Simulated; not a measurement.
# Sb, PBEsol with spin-orbit coupling: a self-consistent calculation at fixed positions

Program: an electronic-structure code (development build), plane waves with its own PAW datasets. The cell is a known structure type with other elements put in, then strained and with its atoms displaced. It was generated, and needn't be a real material.

## Input

Lengths are in Å, energies in eV and positions fractional. Keys for the starting density, mixing and convergence are left out.

```yaml
crystal:
  lattice:
    - [-0.009952, 3.457983, 0.013511]
    - [3.366065, -0.009952, -0.071173]
    - [1.732234, 1.713731, -2.573542]
  atoms:
    - { symbol: Sb, position: [0.095613, 0.042068, 0.875096] }
kpoints:
  mp_grid: { grid: [6, 6, 7], shift: [0.5, 0.0, 0.5] }
magnetization:
  noncollinear: true
  spin_orbit: true
scf:
  occupations: { method: gaussian, width: 0.1149 }
hamiltonian:
  pseudopotentials: { kind: paw_fr }
  xc: pbesol
basis:
  ecutwfc: 420
```

## Result

- Free energy: -6410.1069 eV per cell, -6410.1069 eV per atom (its zero depends on the PAW datasets)
- Energy extrapolated to zero smearing: -6410.1024 eV per cell
- Valence electrons: 15
- k-points at the start of the run: 126
- Spin: spinor wavefunctions, with every site's spin moment under 0.01 μB

Electrons near each atom are the smooth valence density's integral over a sphere (radii in Å: Sb 1.40). The spheres may overlap, only waves up to 11 Å⁻¹ are summed, and the values aren't ionic charges.

| Atom | Electrons |
|---|---|
| Sb 1 | 12.88 |

Long-wave Fourier components of the smooth valence density, as its integral over the cell times exp(-iG·r), in electrons:

| h k l | d, Å | Re | Im |
|---|---|---|---|
| 1 0 0 | 2.870 | 6.99 | -4.79 |
| 0 1 1 | 2.862 | 7.34 | 4.20 |
| 1 0 1 | 2.849 | 8.29 | 1.54 |
| 0 1 0 | 2.752 | 7.87 | -2.13 |
| 0 0 1 | 2.543 | 5.37 | 5.36 |
| 1 -1 0 | 2.418 | 6.80 | -2.38 |
| 1 1 1 | 2.404 | 7.14 | -0.57 |
| 1 -1 -1 | 1.784 | 2.21 | -4.58 |
| 1 1 2 | 1.769 | 3.83 | 3.26 |
| 2 0 1 | 1.729 | 4.47 | -1.98 |
| 1 1 0 | 1.726 | 3.15 | -3.70 |
| 1 -1 1 | 1.722 | 4.37 | 2.10 |
| 0 2 1 | 1.682 | 4.54 | 1.19 |
| 0 1 2 | 1.540 | 1.08 | 3.96 |

This state isn't known to be the ground state.
